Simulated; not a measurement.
# SeClS3Cu3, PBE with spin-orbit coupling: a self-consistent calculation at fixed positions

Program: an electronic-structure code (development build), plane waves with its own PAW datasets. The cell is a known structure type with other elements put in, then strained and with its atoms displaced. It was generated, and needn't be a real material.

## Input

Lengths are in Å, energies in eV and positions fractional. Keys for the starting density, mixing and convergence are left out.

```yaml
crystal:
  lattice:
    - [3.669733, 2.097707, 3.461598]
    - [-3.65767, 2.10741, 3.442846]
    - [0.014434, -4.217665, 3.459912]
  atoms:
    - { symbol: Se, position: [0.287421, 0.233619, 0.257376] }
    - { symbol: Cl, position: [0.592249, 0.552199, 0.535496] }
    - { symbol: S, position: [0.942733, 0.483608, 0.931301] }
    - { symbol: S, position: [0.020646, 0.013588, 0.468544] }
    - { symbol: S, position: [0.49331, 0.989904, 0.957476] }
    - { symbol: Cu, position: [0.761475, 0.22884, 0.821672], spin: 1, spin_axis: [0.00265, -0.77314, 0.63423] }
    - { symbol: Cu, position: [0.791115, 0.664557, 0.247106], spin: 1, spin_axis: [0.00265, -0.77314, 0.63423] }
    - { symbol: Cu, position: [0.178247, 0.764637, 0.759232], spin: 1, spin_axis: [0.00265, -0.77314, 0.63423] }
kpoints:
  mp_grid: { grid: [4, 4, 4], shift: [0.5, 0.5, 0.0] }
magnetization:
  noncollinear: true
  spin_orbit: true
scf:
  occupations: { method: fermi_dirac }
hamiltonian:
  pseudopotentials: { kind: paw_fr }
  xc: pbe
basis:
  ecutwfc: 420
```

## Result

- Free energy: -29130.8867 eV per cell, -3641.3608 eV per atom (its zero depends on the PAW datasets)
- Energy extrapolated to zero smearing: -29130.8508 eV per cell
- Valence electrons: 98
- k-points at the start of the run: 64
- Spin: spinor wavefunctions, with every site's spin moment under 0.01 μB

Electrons near each atom are the smooth valence density's integral over a sphere (radii in Å: Se 1.40, Cl 1.28, S 1.32, Cu 1.40). The spheres may overlap, only waves up to 11 Å⁻¹ are summed, and the values aren't ionic charges.

| Atom | Electrons |
|---|---|
| Se 1 | 14.98 |
| Cl 2 | 6.57 |
| S 3 | 5.76 |
| S 4 | 5.46 |
| S 5 | 5.39 |
| Cu 6 | 19.17 |
| Cu 7 | 19.13 |
| Cu 8 | 18.65 |

Long-wave Fourier components of the smooth valence density, as its integral over the cell times exp(-iG·r), in electrons:

| h k l | d, Å | Re | Im |
|---|---|---|---|
| 1 0 0 | 5.411 | 9.56 | 8.87 |
| 0 0 1 | 5.402 | 6.85 | 5.19 |
| 0 1 0 | 5.399 | -4.29 | 2.38 |
| 1 0 1 | 4.025 | 3.34 | 11.8 |
| 0 1 1 | 4.004 | 1.27 | 1.57 |
| 1 1 0 | 4.003 | 2.78 | -2.78 |
| 1 -1 0 | 3.664 | -5.60 | -22.2 |
| 0 1 -1 | 3.657 | 1.97 | -14.3 |
| 1 0 -1 | 3.648 | -1.48 | 0.25 |
| 1 1 1 | 3.455 | -11.1 | 55.2 |
| 1 -1 1 | 3.039 | -26.7 | -46.0 |
| 1 -1 -1 | 3.025 | -9.36 | 48.5 |
| 1 1 -1 | 3.021 | 5.49 | -47.2 |
| 2 0 0 | 2.705 | -36.2 | 0.74 |

This state isn't known to be the ground state.
